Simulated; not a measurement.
# S2F2Tb2, BLYP: a self-consistent calculation at fixed positions

Program: an electronic-structure code (development build), plane waves with its own PAW datasets. The cell is strained, with displaced atoms. It was generated, and needn't be a real material.

## Input

Lengths are in Å, energies in eV and positions fractional. Keys for the starting density, mixing and convergence are left out.

```yaml
crystal:
  lattice:
    - [3.814788, 0.004442, -0.010482]
    - [0.004442, 3.80691, 0.015521]
    - [-0.018813, 0.027858, 6.802436]
  atoms:
    - { symbol: S, position: [0.234794, 0.230748, 0.631394] }
    - { symbol: S, position: [0.758642, 0.758382, 0.35588] }
    - { symbol: F, position: [0.754989, 0.24571, 0.986663] }
    - { symbol: F, position: [0.203549, 0.715388, 0.007985] }
    - { symbol: Tb, position: [0.259729, 0.282527, 0.247642] }
    - { symbol: Tb, position: [0.734965, 0.796763, 0.760086] }
kpoints:
  mp_grid: { grid: [5, 5, 3], shift: [0.5, 0.5, 0.5] }
magnetization:
  spin_polarized: false
scf:
  occupations: { method: fermi_dirac, width: 0.0399 }
  lower_state_search: "off"
hamiltonian:
  pseudopotentials: { kind: paw }
  xc: blyp
basis:
  ecutwfc: 420
```

## Result

- Free energy: -23366.4994 eV per cell, -3894.4166 eV per atom (its zero depends on the PAW datasets)
- Energy extrapolated to zero smearing: -23366.4908 eV per cell
- Valence electrons: 64
- k-points at the start of the run: 38
- Spin: not polarised

Electrons near each atom are the smooth valence density's integral over a sphere (radii in Å: S 1.32, F 0.96, Tb 1.40). The spheres may overlap, only waves up to 11 Å⁻¹ are summed, and the values aren't ionic charges.

| Atom | Electrons |
|---|---|
| S 1 | 5.50 |
| S 2 | 5.47 |
| F 3 | 6.72 |
| F 4 | 6.72 |
| Tb 5 | 16.82 |
| Tb 6 | 16.80 |

Long-wave Fourier components of the smooth valence density, as its integral over the cell times exp(-iG·r), in electrons:

| h k l | d, Å | Re | Im |
|---|---|---|---|
| 0 0 1 | 6.802 | 7.94 | -0.08 |
| 1 0 0 | 3.815 | 0.43 | 0.22 |
| 0 1 0 | 3.807 | 0.68 | -0.42 |
| 0 0 2 | 3.401 | -14.7 | 1.53 |
| 1 0 -1 | 3.335 | 22.3 | 1.41 |
| 0 1 1 | 3.334 | -19.8 | 7.02 |
| 1 0 1 | 3.319 | -19.3 | 0.62 |
| 0 1 -1 | 3.310 | 17.2 | -5.72 |
| 1 1 0 | 2.698 | -15.4 | 7.12 |
| 1 -1 0 | 2.691 | 14.5 | 5.38 |
| 0 1 2 | 2.547 | -5.73 | 0.29 |
| 1 0 -2 | 2.546 | 9.67 | 0.24 |
| 1 0 2 | 2.532 | -3.45 | -0.33 |
| 0 1 -2 | 2.526 | 1.96 | -0.47 |

This state isn't known to be the ground state.
